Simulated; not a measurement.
# YAu2Rh2, r2SCAN with spin-orbit coupling: a self-consistent calculation at fixed positions

Program: an electronic-structure code (development build), plane waves with its own PAW datasets. The cell is a known structure type with other elements put in, at an estimated volume. It was generated, and needn't be a real material.

## Input

Lengths are in Å, energies in eV and positions fractional. Keys for the starting density, mixing and convergence are left out.

```yaml
crystal:
  lattice:
    - [0.0, 4.124159, 0.0]
    - [4.124159, 0.0, 0.0]
    - [2.06208, 2.06208, -5.129819]
  atoms:
    - { symbol: "Y", position: [0.0, 0.0, 0.0] }
    - { symbol: Au, position: [0.378, 0.378, 0.244] }
    - { symbol: Au, position: [0.622, 0.622, 0.756] }
    - { symbol: Rh, position: [0.75, 0.25, 0.5] }
    - { symbol: Rh, position: [0.25, 0.75, 0.5] }
kpoints:
  mp_grid: { grid: [5, 5, 4], shift: [0.0, 0.0, 0.5] }
magnetization:
  noncollinear: true
  spin_orbit: true
scf:
  occupations: { method: cold, width: 0.1066 }
hamiltonian:
  pseudopotentials: { kind: paw_fr }
  xc: r2scan
basis:
  ecutwfc: 500
```

## Result

- Free energy: -42948.4882 eV per cell, -8589.6976 eV per atom (its zero depends on the PAW datasets)
- Energy extrapolated to zero smearing: -42948.4868 eV per cell
- Valence electrons: 83
- k-points at the start of the run: 30
- Spin: spinor wavefunctions, with every site's spin moment under 0.01 μB

Electrons near each atom are the smooth valence density's integral over a sphere (radii in Å: Y 1.40, Au 1.40, Rh 1.40). The spheres may overlap, only waves up to 11 Å⁻¹ are summed, and the values aren't ionic charges.

| Atom | Electrons |
|---|---|
| Y 1 | 8.74 |
| Au 2 | 18.45 |
| Au 3 | 18.45 |
| Rh 4 | 16.68 |
| Rh 5 | 16.68 |

Long-wave Fourier components of the smooth valence density, as its integral over the cell times exp(-iG·r), in electrons:

| h k l | d, Å | Re | Im |
|---|---|---|---|
| 0 0 1 | 5.130 | -19.5 | 0.00 |
| 0 1 1 | 3.827 | -13.5 | 0.00 |
| 1 0 1 | 3.827 | -13.5 | 0.00 |
| 0 1 0 | 3.827 | -13.5 | 0.00 |
| 1 0 0 | 3.827 | -13.5 | 0.00 |
| 1 -1 0 | 2.916 | 6.79 | 0.00 |
| 1 1 1 | 2.916 | 6.80 | 0.00 |
| 0 1 2 | 2.632 | 18.0 | 0.00 |
| 1 0 2 | 2.632 | 18.0 | 0.00 |
| 0 1 -1 | 2.632 | 18.0 | 0.00 |
| 1 0 -1 | 2.632 | 18.0 | 0.00 |
| 0 0 2 | 2.565 | 2.75 | 0.00 |
| 1 1 0 | 2.535 | 23.2 | 0.00 |
| 1 1 2 | 2.535 | 23.2 | 0.00 |

This state isn't known to be the ground state.
